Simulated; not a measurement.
# Ba2Au2Sb2, r2SCAN: a self-consistent calculation at fixed positions

Program: an electronic-structure code (development build), plane waves with its own PAW datasets. The cell is strained, with displaced atoms. It was generated, and needn't be a real material.

## Input

Lengths are in Å, energies in eV and positions fractional. Keys for the starting density, mixing and convergence are left out.

```yaml
crystal:
  lattice:
    - [2.37624, 4.059173, 0.028006]
    - [-2.354022, 4.046346, 0.013722]
    - [0.028011, 0.047246, 9.324426]
  atoms:
    - { symbol: Ba, position: [0.983176, 0.011123, 0.991004] }
    - { symbol: Ba, position: [0.02872, 0.969253, 0.496949] }
    - { symbol: Au, position: [0.353361, 0.294944, 0.255462] }
    - { symbol: Au, position: [0.653786, 0.67902, 0.753026] }
    - { symbol: Sb, position: [0.360143, 0.314843, 0.744328] }
    - { symbol: Sb, position: [0.650143, 0.687173, 0.250107] }
kpoints:
  mp_grid: { grid: [5, 5, 2], shift: [0.5, 0.5, 0.0] }
magnetization:
  spin_polarized: false
scf:
  occupations: { method: fermi_dirac }
  lower_state_search: "off"
hamiltonian:
  pseudopotentials: { kind: paw }
  xc: r2scan
basis:
  ecutwfc: 500
```

## Result

- Free energy: -51260.2042 eV per cell, -8543.3674 eV per atom (its zero depends on the PAW datasets)
- Energy extrapolated to zero smearing: -51260.1971 eV per cell
- Valence electrons: 88
- k-points at the start of the run: 26
- Spin: not polarised

Electrons near each atom are the smooth valence density's integral over a sphere (radii in Å: Ba 1.40, Au 1.40, Sb 1.40). The spheres may overlap, only waves up to 11 Å⁻¹ are summed, and the values aren't ionic charges.

| Atom | Electrons |
|---|---|
| Ba 1 | 7.36 |
| Ba 2 | 7.37 |
| Au 3 | 17.98 |
| Au 4 | 17.97 |
| Sb 5 | 13.29 |
| Sb 6 | 13.31 |

Long-wave Fourier components of the smooth valence density, as the integral over the cell of the density times exp(-iG·r), in electrons:

| h k l | d, Å | Re | Im |
|---|---|---|---|
| 0 0 1 | 9.324 | -0.81 | 0.31 |
| 0 0 2 | 4.662 | -42.3 | 1.75 |
| 1 0 0 | 4.095 | -20.2 | 0.43 |
| 0 1 0 | 4.076 | -8.48 | -0.14 |
| 1 1 0 | 4.053 | -16.1 | -0.27 |
| 1 0 1 | 3.764 | -5.41 | 2.41 |
| 1 0 -1 | 3.735 | 6.24 | 2.10 |
| 0 1 -1 | 3.735 | 6.59 | 1.85 |
| 0 1 1 | 3.735 | -6.12 | -2.26 |
| 1 1 1 | 3.731 | 5.04 | 1.42 |
| 1 1 -1 | 3.703 | -4.41 | -3.07 |
| 0 0 3 | 3.108 | 1.48 | 0.41 |
| 1 0 2 | 3.092 | 32.1 | -0.81 |
| 1 1 2 | 3.074 | 29.3 | 0.76 |

This state isn't known to be the ground state.
